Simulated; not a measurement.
# P2U2, PBE: a self-consistent calculation at fixed positions

Program: an electronic-structure code (development build), plane waves with its own PAW datasets. The cell matches entry 1538902 of the Crystallography Open Database, at 1.016 times its volume per atom.

## Input

Lengths are in Å, energies in eV and positions fractional. Keys for the starting density, mixing and convergence are left out.

```yaml
crystal:
  lattice:
    - [0.0, 2.80681957, 2.80681957]
    - [2.80681957, 0.0, 2.80681957]
    - [5.61363914, 5.61363914, 0.0]
  atoms:
    - { symbol: P, position: [0.0, 0.0, 0.0] }
    - { symbol: P, position: [0.0, 0.0, 0.5] }
    - { symbol: U, position: [0.5, 0.5, 0.25] }
    - { symbol: U, position: [0.5, 0.5, 0.75] }
kpoints:
  mp_grid: { grid: [6, 6, 3], shift: [0.0, 0.0, 0.5] }
magnetization:
  spin_polarized: true
scf:
  occupations: { method: fermi_dirac, width: 0.0761 }
hamiltonian:
  pseudopotentials: { kind: paw }
  xc: pbe
basis:
  ecutwfc: 420
```

## Result

- Free energy: -29696.4571 eV per cell, -7424.1143 eV per atom (its zero depends on the PAW datasets)
- Energy extrapolated to zero smearing: -29696.3587 eV per cell
- Valence electrons: 38
- k-points at the start of the run: 56 (the crystal's symmetry wasn't imposed)
- Spin: collinear
- Total spin moment of the cell: about 4.3 μB

Electrons near each atom are the smooth valence density's integral over a sphere (radii in Å: P 1.39, U 1.40). The spheres may overlap, only waves up to 11 Å⁻¹ are summed, and the values aren't ionic charges. The spin moments are the program's own, from other spheres that don't overlap.

| Atom | Electrons | Spin moment, μB |
|---|---|---|
| P 1 | 4.83 | -0.06 |
| P 2 | 4.83 | -0.06 |
| U 3 | 10.89 | 1.78 |
| U 4 | 10.89 | 1.78 |

Long-wave Fourier components of the smooth valence density, as the integral over the cell of the density times exp(-iG·r), in electrons:

| h k l | d, Å | Re | Im |
|---|---|---|---|
| 0 0 2 | 3.241 | -7.99 | 0.00 |
| 0 1 0 | 3.241 | -7.99 | 0.00 |
| 1 0 0 | 3.241 | -7.99 | 0.00 |
| 1 1 2 | 3.241 | -7.99 | 0.00 |
| 0 1 2 | 2.807 | 12.7 | 0.00 |
| 1 0 2 | 2.807 | 12.7 | 0.00 |
| 1 1 0 | 2.807 | 12.7 | 0.00 |
| 1 2 2 | 1.985 | 4.53 | 0.00 |
| 2 1 2 | 1.985 | 4.53 | 0.00 |
| 0 1 -2 | 1.985 | 4.53 | 0.00 |
| 1 0 -2 | 1.985 | 4.53 | 0.00 |
| 1 1 4 | 1.985 | 4.53 | 0.00 |
| 1 -1 0 | 1.985 | 4.53 | 0.00 |
| 0 1 4 | 1.693 | -2.07 | 0.00 |

This state isn't known to be the ground state. An open f shell has many self-consistent states, and a run often ends in a higher one.
